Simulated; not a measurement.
# Li4Be2Si2O8, r2SCAN: a self-consistent calculation at fixed positions

Program: an electronic-structure code (development build), plane waves with its own PAW datasets. The cell is strained, with displaced atoms. It was generated, and needn't be a real material.

## Input

Lengths are in Å, energies in eV and positions fractional. Keys for the starting density, mixing and convergence are left out.

```yaml
crystal:
  lattice:
    - [4.691053, -0.10314, -0.003272]
    - [-0.109091, 5.149598, 0.219917]
    - [-0.039678, 0.273116, 6.058387]
  atoms:
    - { symbol: Li, position: [0.000549, 0.166923, 0.547807] }
    - { symbol: Li, position: [0.494698, 0.835223, 0.0702] }
    - { symbol: Li, position: [0.455893, 0.295517, 0.753248] }
    - { symbol: Li, position: [0.013507, 0.68062, 0.192344] }
    - { symbol: Be, position: [0.498118, 0.358447, 0.245318] }
    - { symbol: Be, position: [0.040114, 0.675025, 0.769886] }
    - { symbol: Si, position: [0.00633, 0.171758, 0.01169] }
    - { symbol: Si, position: [0.508751, 0.817626, 0.479555] }
    - { symbol: O, position: [0.343968, 0.198582, 0.048488] }
    - { symbol: O, position: [0.847172, 0.850857, 0.529884] }
    - { symbol: O, position: [0.389753, 0.171702, 0.474386] }
    - { symbol: O, position: [0.914206, 0.858573, 0.962317] }
    - { symbol: O, position: [0.408382, 0.629716, 0.247381] }
    - { symbol: O, position: [0.911374, 0.363601, 0.729208] }
    - { symbol: O, position: [0.867004, 0.335361, 0.213172] }
    - { symbol: O, position: [0.332934, 0.642732, 0.71091] }
kpoints:
  mp_grid: { grid: [4, 4, 3], shift: [0.5, 0.0, 0.0] }
magnetization:
  spin_polarized: false
scf:
  occupations: { method: fermi_dirac }
  lower_state_search: "off"
hamiltonian:
  pseudopotentials: { kind: paw }
  xc: r2scan
basis:
  ecutwfc: 500
```

## Result

- Free energy: -6851.7364 eV per cell, -428.2335 eV per atom (its zero depends on the PAW datasets)
- Energy extrapolated to zero smearing: -6851.7364 eV per cell
- Valence electrons: 72
- k-points at the start of the run: 24
- Spin: not polarised

Electrons near each atom are the smooth valence density's integral over a sphere (radii in Å: Li 1.40, Be 1.31, Si 1.40, O 0.95). The spheres may overlap, only waves up to 11 Å⁻¹ are summed, and the values aren't ionic charges.

| Atom | Electrons |
|---|---|
| Li 1 | 5.02 |
| Li 2 | 4.98 |
| Li 3 | 3.91 |
| Li 4 | 4.47 |
| Be 5 | 4.57 |
| Be 6 | 4.28 |
| Si 7 | 5.96 |
| Si 8 | 5.18 |
| O 9 | 5.96 |
| O 10 | 5.87 |
| O 11 | 5.76 |
| O 12 | 5.89 |
| O 13 | 5.97 |
| O 14 | 5.76 |
| O 15 | 5.84 |
| O 16 | 5.90 |

Long-wave Fourier components of the smooth valence density, as the integral over the cell of the density times exp(-iG·r), in electrons:

| h k l | d, Å | Re | Im |
|---|---|---|---|
| 0 0 1 | 6.041 | -0.07 | -0.90 |
| 0 1 0 | 5.131 | -1.16 | -2.08 |
| 1 0 0 | 4.688 | 1.69 | -2.64 |
| 0 1 1 | 4.091 | -1.22 | -0.44 |
| 0 1 -1 | 3.752 | 0.06 | -0.44 |
| 1 0 -1 | 3.712 | 3.15 | -6.05 |
| 1 0 1 | 3.696 | 2.84 | 3.73 |
| 1 -1 0 | 3.537 | 3.33 | 2.95 |
| 1 1 0 | 3.390 | -0.29 | 2.00 |
| 1 -1 -1 | 3.140 | 1.35 | -2.93 |
| 1 1 1 | 3.027 | -3.19 | 0.39 |
| 0 0 2 | 3.021 | -0.47 | -9.96 |
| 1 -1 1 | 2.971 | -1.19 | -2.12 |
| 1 1 -1 | 2.890 | 3.57 | -1.13 |

This state isn't known to be the ground state.
